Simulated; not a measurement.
# Cl6Gd2, a composed functional: a self-consistent calculation at fixed positions

Program: an electronic-structure code (development build), plane waves with its own PAW datasets. The cell is a known structure type with other elements put in, at an estimated volume. It was generated, and needn't be a real material.

## Input

Lengths are in Å, energies in eV and positions fractional. Keys for the starting density, mixing and convergence are left out.

```yaml
crystal:
  lattice:
    - [3.450419, 5.953468, 0.0]
    - [3.450419, -5.953468, 0.0]
    - [2.301499, 0.0, -5.995611]
  atoms:
    - { symbol: Cl, position: [0.211, 0.211, 0.753] }
    - { symbol: Cl, position: [0.789, 0.789, 0.247] }
    - { symbol: Gd, position: [0.166, 0.834, 0.0] }
    - { symbol: Gd, position: [0.834, 0.166, 0.0] }
    - { symbol: Cl, position: [0.408, 0.05, 0.24] }
    - { symbol: Cl, position: [0.95, 0.592, 0.76] }
    - { symbol: Cl, position: [0.592, 0.95, 0.76] }
    - { symbol: Cl, position: [0.05, 0.408, 0.24] }
kpoints:
  mp_grid: { grid: [3, 3, 3], shift: [0.0, 0.0, 0.0] }
magnetization:
  spin_polarized: false
scf:
  occupations: { method: fermi_dirac }
  lower_state_search: standard
hamiltonian:
  pseudopotentials: { kind: paw }
  xc: { exchange: r2scan, correlation: pbe }
basis:
  ecutwfc: 500
```

## Result

- Free energy: -25195.3718 eV per cell, -3149.4215 eV per atom (its zero depends on the PAW datasets)
- Energy extrapolated to zero smearing: -25195.2470 eV per cell
- Valence electrons: 78
- k-points at the start of the run: 10
- Spin: not polarised

Electrons near each atom are the smooth valence density's integral over a sphere (radii in Å: Cl 1.28, Gd 1.40). The spheres may overlap, only waves up to 11 Å⁻¹ are summed, and the values aren't ionic charges.

| Atom | Electrons |
|---|---|
| Cl 1 | 6.29 |
| Cl 2 | 6.29 |
| Gd 3 | 15.75 |
| Gd 4 | 15.75 |
| Cl 5 | 6.30 |
| Cl 6 | 6.30 |
| Cl 7 | 6.30 |
| Cl 8 | 6.30 |

Long-wave Fourier components of the smooth valence density, as the integral over the cell of the density times exp(-iG·r), in electrons:

| h k l | d, Å | Re | Im |
|---|---|---|---|
| 0 0 1 | 5.996 | 31.8 | 0.00 |
| 1 -1 0 | 5.954 | -17.8 | 0.00 |
| 0 1 0 | 5.666 | 19.0 | 0.00 |
| 1 0 0 | 5.666 | 19.0 | 0.00 |
| 0 1 1 | 4.975 | 15.5 | 0.00 |
| 1 0 1 | 4.975 | 15.5 | 0.00 |
| 1 -1 1 | 4.225 | -13.5 | 0.00 |
| 1 -1 -1 | 4.225 | -13.5 | 0.00 |
| 0 1 -1 | 3.592 | 11.1 | 0.00 |
| 1 0 -1 | 3.592 | 11.1 | 0.00 |
| 1 1 1 | 3.389 | 21.2 | 0.00 |
| 1 -2 0 | 3.379 | -22.9 | 0.00 |
| 2 -1 0 | 3.379 | -22.9 | 0.00 |
| 1 1 0 | 3.221 | 0.30 | 0.00 |

This state isn't known to be the ground state. Spin polarisation was switched off, and a magnetic state may lie much lower.
